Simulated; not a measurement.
# LuS2Cs, r2SCAN: a self-consistent calculation at fixed positions

Program: an electronic-structure code (development build), plane waves with its own PAW datasets. The cell is a known structure type with other elements put in, at an estimated volume, with no exact symmetry. It was generated, and needn't be a real material.

## Input

Lengths are in Å, energies in eV and positions fractional. Keys for the starting density, mixing and convergence are left out.

```yaml
crystal:
  lattice:
    - [2.01479253, 3.56416209, 0.03479022]
    - [-1.99508651, 3.55278439, -0.02329094]
    - [0.10421895, -2.35965138, 7.6597919]
  atoms:
    - { symbol: Lu, position: [0.511263, 0.467108, 0.505671] }
    - { symbol: S, position: [0.171115, 0.257818, 0.701446] }
    - { symbol: S, position: [0.74947, 0.752473, 0.303755] }
    - { symbol: Cs, position: [0.960845, 0.014437, 0.999358] }
kpoints:
  mp_grid: { grid: [5, 5, 3], shift: [0.0, 0.5, 0.5] }
magnetization:
  spin_polarized: false
scf:
  occupations: { method: fermi_dirac }
  lower_state_search: "off"
hamiltonian:
  pseudopotentials: { kind: paw }
  xc: r2scan
basis:
  ecutwfc: 500
```

## Result

- Free energy: -22249.2326 eV per cell, -5562.3082 eV per atom (its zero depends on the PAW datasets)
- Energy extrapolated to zero smearing: -22249.2326 eV per cell
- Valence electrons: 46
- k-points at the start of the run: 38
- Spin: not polarised

Electrons near each atom are the smooth valence density's integral over a sphere (radii in Å: Lu 1.40, S 1.32, Cs 1.40). The spheres may overlap, only waves up to 11 Å⁻¹ are summed, and the values aren't ionic charges.

| Atom | Electrons |
|---|---|
| Lu 1 | 22.71 |
| S 2 | 5.42 |
| S 3 | 5.39 |
| Cs 4 | 6.74 |

Long-wave Fourier components of the smooth valence density, as its integral over the cell times exp(-iG·r), in electrons:

| h k l | d, Å | Re | Im |
|---|---|---|---|
| 0 0 1 | 7.661 | -19.2 | 0.90 |
| 0 0 2 | 3.831 | 17.6 | -1.14 |
| 1 1 -1 | 3.515 | -13.8 | -2.42 |
| 1 0 0 | 3.475 | -13.0 | 2.68 |
| 0 1 0 | 3.433 | -14.3 | -4.12 |
| 1 1 0 | 3.402 | 15.6 | 1.67 |
| 0 1 -1 | 3.357 | 15.2 | 4.14 |
| 1 0 -1 | 3.324 | 15.5 | -1.47 |
| 1 0 1 | 3.026 | 24.6 | 0.01 |
| 1 1 -2 | 3.021 | 24.8 | 5.24 |
| 0 1 1 | 2.949 | 24.6 | 2.39 |
| 1 1 1 | 2.818 | -11.4 | -0.73 |
| 0 1 -2 | 2.809 | -10.4 | -4.81 |
| 1 0 -2 | 2.750 | -12.2 | 1.10 |

This state isn't known to be the ground state.
